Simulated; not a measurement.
# Bi4Pb2CdS9, r2SCAN: a self-consistent calculation at fixed positions

Program: an electronic-structure code (development build), plane waves with its own PAW datasets. The cell is strained, with displaced atoms. It was generated, and needn't be a real material.

## Input

Lengths are in Å, energies in eV and positions fractional. Keys for the starting density, mixing and convergence are left out.

```yaml
crystal:
  lattice:
    - [0.003619, 4.029848, -0.007505]
    - [6.588691, -2.008989, -0.001708]
    - [2.614407, 0.030274, -14.985623]
  atoms:
    - { symbol: Bi, position: [0.776021, 0.493835, 0.873968] }
    - { symbol: Bi, position: [0.249094, 0.503022, 0.123944] }
    - { symbol: Bi, position: [0.341473, 0.690278, 0.564403] }
    - { symbol: Bi, position: [0.655325, 0.309397, 0.438129] }
    - { symbol: Pb, position: [0.036731, 0.087405, 0.684969] }
    - { symbol: Pb, position: [0.952344, 0.907104, 0.313563] }
    - { symbol: Cd, position: [0.989841, 0.002034, 0.000526] }
    - { symbol: S, position: [0.631583, 0.265685, 0.03715] }
    - { symbol: S, position: [0.356938, 0.737557, 0.964619] }
    - { symbol: S, position: [0.125139, 0.22507, 0.839032] }
    - { symbol: S, position: [0.882413, 0.769674, 0.161056] }
    - { symbol: S, position: [0.999113, 0.001324, 0.495446] }
    - { symbol: S, position: [0.710435, 0.422394, 0.611592] }
    - { symbol: S, position: [0.281838, 0.573932, 0.386171] }
    - { symbol: S, position: [0.378545, 0.811223, 0.729236] }
    - { symbol: S, position: [0.594883, 0.179647, 0.276061] }
kpoints:
  mp_grid: { grid: [5, 3, 2], shift: [0.0, 0.5, 0.5] }
magnetization:
  spin_polarized: false
scf:
  occupations: { method: cold, width: 0.2736 }
  lower_state_search: "off"
hamiltonian:
  pseudopotentials: { kind: paw }
  xc: r2scan
basis:
  ecutwfc: 500
```

## Result

- Free energy: -89914.2212 eV per cell, -5619.6388 eV per atom (its zero depends on the PAW datasets)
- Energy extrapolated to zero smearing: -89914.2212 eV per cell
- Valence electrons: 162
- k-points at the start of the run: 15
- Spin: not polarised

Electrons near each atom are the smooth valence density's integral over a sphere (radii in Å: Bi 1.40, Pb 1.40, Cd 1.40, S 1.32). The spheres may overlap, only waves up to 11 Å⁻¹ are summed, and the values aren't ionic charges.

| Atom | Electrons |
|---|---|
| Bi 1 | 12.57 |
| Bi 2 | 12.58 |
| Bi 3 | 12.65 |
| Bi 4 | 12.67 |
| Pb 5 | 11.96 |
| Pb 6 | 11.99 |
| Cd 7 | 18.60 |
| S 8 | 5.28 |
| S 9 | 5.28 |
| S 10 | 5.31 |
| S 11 | 5.32 |
| S 12 | 5.32 |
| S 13 | 5.33 |
| S 14 | 5.32 |
| S 15 | 5.29 |
| S 16 | 5.30 |

Long-wave Fourier components of the smooth valence density, as its integral over the cell times exp(-iG·r), in electrons:

| h k l | d, Å | Re | Im |
|---|---|---|---|
| 0 0 1 | 14.983 | 3.84 | -0.05 |
| 0 0 2 | 7.492 | 21.5 | 0.01 |
| 0 1 0 | 6.492 | 4.31 | -0.14 |
| 0 1 1 | 6.371 | 5.06 | -0.32 |
| 0 1 -1 | 5.613 | -0.88 | 0.14 |
| 0 1 2 | 5.388 | 7.03 | -0.70 |
| 0 0 3 | 4.995 | 14.7 | -0.60 |
| 0 1 -2 | 4.534 | -11.6 | -1.23 |
| 0 1 3 | 4.337 | 25.7 | 0.46 |
| 1 0 0 | 3.850 | 20.9 | 0.58 |
| 1 -1 0 | 3.848 | 15.5 | 0.76 |
| 1 0 1 | 3.779 | 18.4 | 1.61 |
| 1 -1 -1 | 3.770 | 15.2 | 2.76 |
| 0 0 4 | 3.746 | -2.24 | -0.98 |

This state isn't known to be the ground state.
